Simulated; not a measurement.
# Zn6Ga2, r2SCAN: a self-consistent calculation at fixed positions

Program: an electronic-structure code (development build), plane waves with its own PAW datasets. The cell is a known structure type with other elements put in, then strained and with its atoms displaced. It was generated, and needn't be a real material.

## Input

Lengths are in Å, energies in eV and positions fractional. Keys for the starting density, mixing and convergence are left out.

```yaml
crystal:
  lattice:
    - [4.230233, -0.004397, -0.001354]
    - [-2.118924, 3.674645, -0.002655]
    - [-0.002378, -0.006758, 7.434206]
  atoms:
    - { symbol: Zn, position: [0.995477, 0.028887, 0.183573] }
    - { symbol: Zn, position: [0.010936, 0.937655, 0.79584] }
    - { symbol: Ga, position: [0.357336, 0.699467, 0.278739] }
    - { symbol: Ga, position: [0.673772, 0.328782, 0.70919] }
    - { symbol: Zn, position: [0.320423, 0.725195, 0.59506] }
    - { symbol: Zn, position: [0.594076, 0.254382, 0.397898] }
    - { symbol: Zn, position: [0.26549, 0.70589, 0.925376] }
    - { symbol: Zn, position: [0.696545, 0.367479, 0.035274] }
kpoints:
  mp_grid: { grid: [5, 5, 3], shift: [0.0, 0.0, 0.5] }
magnetization:
  spin_polarized: false
scf:
  occupations: { method: fermi_dirac }
  lower_state_search: "off"
hamiltonian:
  pseudopotentials: { kind: paw }
  xc: r2scan
basis:
  ecutwfc: 500
```

## Result

- Free energy: -27531.0019 eV per cell, -3441.3752 eV per atom (its zero depends on the PAW datasets)
- Energy extrapolated to zero smearing: -27530.9610 eV per cell
- Valence electrons: 98
- k-points at the start of the run: 38
- Spin: not polarised

Electrons near each atom are the smooth valence density's integral over a sphere (radii in Å: Zn 1.40, Ga 1.40). The spheres may overlap, only waves up to 11 Å⁻¹ are summed, and the values aren't ionic charges.

| Atom | Electrons |
|---|---|
| Zn 1 | 11.49 |
| Zn 2 | 11.87 |
| Ga 3 | 12.48 |
| Ga 4 | 12.54 |
| Zn 5 | 11.68 |
| Zn 6 | 11.60 |
| Zn 7 | 11.88 |
| Zn 8 | 11.59 |

Long-wave Fourier components of the smooth valence density, as its integral over the cell times exp(-iG·r), in electrons:

| h k l | d, Å | Re | Im |
|---|---|---|---|
| 0 0 1 | 7.434 | 5.13 | 2.50 |
| 0 0 2 | 3.717 | -12.3 | 0.59 |
| 0 1 0 | 3.672 | -0.60 | 4.56 |
| 1 -1 0 | 3.669 | -19.5 | -9.53 |
| 1 0 0 | 3.662 | -7.94 | -3.00 |
| 0 1 -1 | 3.295 | 4.04 | 3.90 |
| 1 -1 1 | 3.291 | 17.0 | -7.14 |
| 0 1 1 | 3.290 | -2.27 | -0.12 |
| 1 -1 -1 | 3.290 | -4.14 | 1.80 |
| 1 0 -1 | 3.287 | 15.2 | -2.44 |
| 1 0 1 | 3.284 | 12.3 | 6.60 |
| 0 1 -2 | 2.615 | -8.67 | -3.50 |
| 1 -1 2 | 2.612 | -11.3 | -6.87 |
| 1 -1 -2 | 2.611 | -16.1 | -0.04 |

This state isn't known to be the ground state.
